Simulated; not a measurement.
# Ag4Hg2I4, PBE: a self-consistent calculation at fixed positions

Program: an electronic-structure code (development build), plane waves with its own PAW datasets. The cell is a known structure type with other elements put in, at an estimated volume. It was generated, and needn't be a real material.

## Input

Lengths are in Å, energies in eV and positions fractional. Keys for the starting density, mixing and convergence are left out.

```yaml
crystal:
  lattice:
    - [4.518535, 0.0, 0.0]
    - [0.0, 8.954517, 0.0]
    - [-2.167127, 0.0, 7.035633]
  atoms:
    - { symbol: Ag, position: [0.6297, 0.1511, 0.4081] }
    - { symbol: Ag, position: [0.3703, 0.6511, 0.0919] }
    - { symbol: Ag, position: [0.3703, 0.8489, 0.5919] }
    - { symbol: Ag, position: [0.6297, 0.3489, 0.9081] }
    - { symbol: Hg, position: [0.0, 0.0, 0.0] }
    - { symbol: Hg, position: [0.0, 0.5, 0.5] }
    - { symbol: I, position: [0.2014, 0.3705, 0.2338] }
    - { symbol: I, position: [0.7986, 0.8705, 0.2662] }
    - { symbol: I, position: [0.7986, 0.6295, 0.7662] }
    - { symbol: I, position: [0.2014, 0.1295, 0.7338] }
kpoints:
  mp_grid: { grid: [4, 2, 3], shift: [0.5, 0.5, 0.5] }
magnetization:
  spin_polarized: false
scf:
  occupations: { method: cold, width: 0.0293 }
  lower_state_search: "off"
hamiltonian:
  pseudopotentials: { kind: paw }
  xc: pbe
basis:
  ecutwfc: 420
```

## Result

- Free energy: -88037.2267 eV per cell, -8803.7227 eV per atom (its zero depends on the PAW datasets)
- Energy extrapolated to zero smearing: -88037.2256 eV per cell
- Valence electrons: 184
- k-points at the start of the run: 6
- Spin: not polarised

Electrons near each atom are the smooth valence density's integral over a sphere (radii in Å: Ag 1.40, Hg 1.40, I 1.40). The spheres may overlap, only waves up to 11 Å⁻¹ are summed, and the values aren't ionic charges.

| Atom | Electrons |
|---|---|
| Ag 1 | 17.91 |
| Ag 2 | 17.91 |
| Ag 3 | 17.91 |
| Ag 4 | 17.91 |
| Hg 5 | 18.68 |
| Hg 6 | 18.68 |
| I 7 | 15.12 |
| I 8 | 15.12 |
| I 9 | 15.12 |
| I 10 | 15.12 |

Long-wave Fourier components of the smooth valence density, as its integral over the cell times exp(-iG·r), in electrons:

| h k l | d, Å | Re | Im |
|---|---|---|---|
| 0 1 1 | 5.532 | -2.07 | 0.00 |
| 0 1 -1 | 5.532 | -2.07 | 0.00 |
| 0 2 0 | 4.477 | 8.83 | 0.00 |
| 1 0 0 | 4.318 | 4.62 | 0.00 |
| 1 1 0 | 3.890 | 1.03 | 0.00 |
| 1 -1 0 | 3.890 | -1.03 | 0.00 |
| 1 1 -1 | 3.866 | 3.23 | 0.00 |
| 1 -1 -1 | 3.866 | 3.23 | 0.00 |
| 0 2 1 | 3.777 | 17.5 | 0.00 |
| 0 2 -1 | 3.777 | -17.5 | 0.00 |
| 0 0 2 | 3.518 | 6.19 | 0.00 |
| 0 1 2 | 3.274 | 33.4 | 0.00 |
| 0 1 -2 | 3.274 | -33.4 | 0.00 |
| 1 0 -2 | 3.233 | 42.9 | 0.00 |

This state isn't known to be the ground state.
